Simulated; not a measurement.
# Ti6Zr2, r2SCAN: a self-consistent calculation at fixed positions

Program: an electronic-structure code (development build), plane waves with its own PAW datasets. The cell is a known structure type with other elements put in, then strained and with its atoms displaced. It was generated, and needn't be a real material.

## Input

Lengths are in Å, energies in eV and positions fractional. Keys for the starting density, mixing and convergence are left out.

```yaml
crystal:
  lattice:
    - [2.892216, 5.013367, 3.6e-05]
    - [-2.891573, 5.012996, 0.001215]
    - [-0.000954, 0.000584, 4.684416]
  atoms:
    - { symbol: Ti, position: [0.832442, 0.335922, 0.256309], spin: 1.0 }
    - { symbol: Ti, position: [0.668881, 0.160775, 0.756055], spin: 1.0 }
    - { symbol: Ti, position: [0.834759, 0.833675, 0.257941], spin: 1.0 }
    - { symbol: Ti, position: [0.168015, 0.674063, 0.741043], spin: -1.0 }
    - { symbol: Ti, position: [0.32326, 0.829006, 0.255668], spin: -1.0 }
    - { symbol: Ti, position: [0.162157, 0.168981, 0.746003], spin: -1.0 }
    - { symbol: Zr, position: [0.330323, 0.342924, 0.257977] }
    - { symbol: Zr, position: [0.671645, 0.671529, 0.754912] }
kpoints:
  mp_grid: { grid: [4, 4, 4], shift: [0.5, 0.5, 0.5] }
magnetization:
  spin_polarized: true
scf:
  occupations: { method: gaussian, width: 0.0755 }
hamiltonian:
  pseudopotentials: { kind: paw }
  xc: r2scan
basis:
  ecutwfc: 500
```

## Result

- Free energy: -23415.2607 eV per cell, -2926.9076 eV per atom (its zero depends on the PAW datasets)
- Energy extrapolated to zero smearing: -23415.2491 eV per cell
- Valence electrons: 96
- k-points at the start of the run: 32
- Spin: collinear, with every site's spin moment under 0.01 μB

Electrons near each atom are the smooth valence density's integral over a sphere (radii in Å: Ti 1.40, Zr 1.40). The spheres may overlap, only waves up to 11 Å⁻¹ are summed, and the values aren't ionic charges.

| Atom | Electrons |
|---|---|
| Ti 1 | 11.06 |
| Ti 2 | 11.06 |
| Ti 3 | 11.09 |
| Ti 4 | 11.10 |
| Ti 5 | 11.07 |
| Ti 6 | 11.05 |
| Zr 7 | 10.37 |
| Zr 8 | 10.37 |

Long-wave Fourier components of the smooth valence density, as its integral over the cell times exp(-iG·r), in electrons:

| h k l | d, Å | Re | Im |
|---|---|---|---|
| 1 1 0 | 5.013 | 1.72 | 0.73 |
| 1 0 0 | 5.010 | 2.00 | -0.09 |
| 0 1 0 | 5.010 | 0.75 | 0.98 |
| 0 0 1 | 4.684 | -1.80 | 0.01 |
| 1 1 1 | 3.423 | -1.62 | -1.19 |
| 0 1 1 | 3.422 | 2.24 | 0.98 |
| 1 1 -1 | 3.422 | 1.45 | 0.67 |
| 1 0 -1 | 3.422 | -2.13 | 1.14 |
| 1 0 1 | 3.421 | 0.83 | 0.81 |
| 0 1 -1 | 3.421 | -1.86 | -1.66 |
| 2 1 0 | 2.894 | -2.71 | -2.44 |
| 1 2 0 | 2.894 | -2.86 | 1.17 |
| 1 -1 0 | 2.892 | -2.79 | 0.38 |
| 2 2 0 | 2.507 | -22.2 | 0.20 |

This state isn't known to be the ground state.
